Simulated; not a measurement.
# Ga4Pb2Bi4, LDA: a self-consistent calculation at fixed positions

Program: an electronic-structure code (development build), plane waves with its own PAW datasets. The cell is a known structure type with other elements put in, at an estimated volume. It was generated, and needn't be a real material.

## Input

Lengths are in Å, energies in eV and positions fractional. Keys for the starting density, mixing and convergence are left out.

```yaml
crystal:
  lattice:
    - [3.225865, 4.94999, 3.719579]
    - [6.912584, 0.0, 0.0]
    - [-3.225865, 4.94999, -3.719579]
  atoms:
    - { symbol: Ga, position: [0.6207, 0.865, 0.7447] }
    - { symbol: Ga, position: [0.2447, 0.635, 0.1207] }
    - { symbol: Ga, position: [0.3793, 0.135, 0.2553] }
    - { symbol: Ga, position: [0.7553, 0.365, 0.8793] }
    - { symbol: Pb, position: [0.37882, 0.75, 0.87882] }
    - { symbol: Pb, position: [0.62118, 0.25, 0.12118] }
    - { symbol: Bi, position: [0.5, 0.0, 0.5] }
    - { symbol: Bi, position: [0.0, 0.5, 0.0] }
    - { symbol: Bi, position: [0.0, 0.5, 0.5] }
    - { symbol: Bi, position: [0.0, 0.0, 0.5] }
kpoints:
  mp_grid: { grid: [3, 4, 3], shift: [0.0, 0.0, 0.0] }
magnetization:
  spin_polarized: false
scf:
  occupations: { method: fermi_dirac }
  lower_state_search: "off"
hamiltonian:
  pseudopotentials: { kind: paw }
  xc: lda
basis:
  ecutwfc: 420
```

## Result

- Free energy: -86367.4758 eV per cell, -8636.7476 eV per atom (its zero depends on the PAW datasets)
- Energy extrapolated to zero smearing: -86367.3884 eV per cell
- Valence electrons: 140
- k-points at the start of the run: 14
- Spin: not polarised

Electrons near each atom are the smooth valence density's integral over a sphere (radii in Å: Ga 1.40, Pb 1.40, Bi 1.40). The spheres may overlap, only waves up to 11 Å⁻¹ are summed, and the values aren't ionic charges.

| Atom | Electrons |
|---|---|
| Ga 1 | 12.59 |
| Ga 2 | 12.59 |
| Ga 3 | 12.59 |
| Ga 4 | 12.59 |
| Pb 5 | 12.26 |
| Pb 6 | 12.26 |
| Bi 7 | 13.16 |
| Bi 8 | 13.16 |
| Bi 9 | 12.99 |
| Bi 10 | 12.99 |

Long-wave Fourier components of the smooth valence density, as its integral over the cell times exp(-iG·r), in electrons:

| h k l | d, Å | Re | Im |
|---|---|---|---|
| 0 0 1 | 5.947 | 8.13 | 0.00 |
| 1 0 0 | 5.947 | -8.13 | 0.00 |
| 0 1 -1 | 5.660 | -14.8 | 0.00 |
| 1 1 0 | 5.660 | -14.8 | 0.00 |
| 1 0 1 | 4.950 | -30.5 | 0.00 |
| 1 0 -1 | 3.720 | 10.6 | 0.00 |
| 1 1 1 | 3.593 | 39.9 | 0.00 |
| 1 -1 1 | 3.593 | -39.9 | 0.00 |
| 0 1 -2 | 3.486 | -12.1 | 0.00 |
| 2 1 0 | 3.486 | 12.1 | 0.00 |
| 1 2 -1 | 3.450 | -13.6 | 0.00 |
| 0 1 1 | 3.183 | -41.6 | 0.00 |
| 1 -1 0 | 3.183 | -41.6 | 0.00 |
| 0 2 -1 | 3.050 | 2.11 | 0.00 |

This state isn't known to be the ground state.
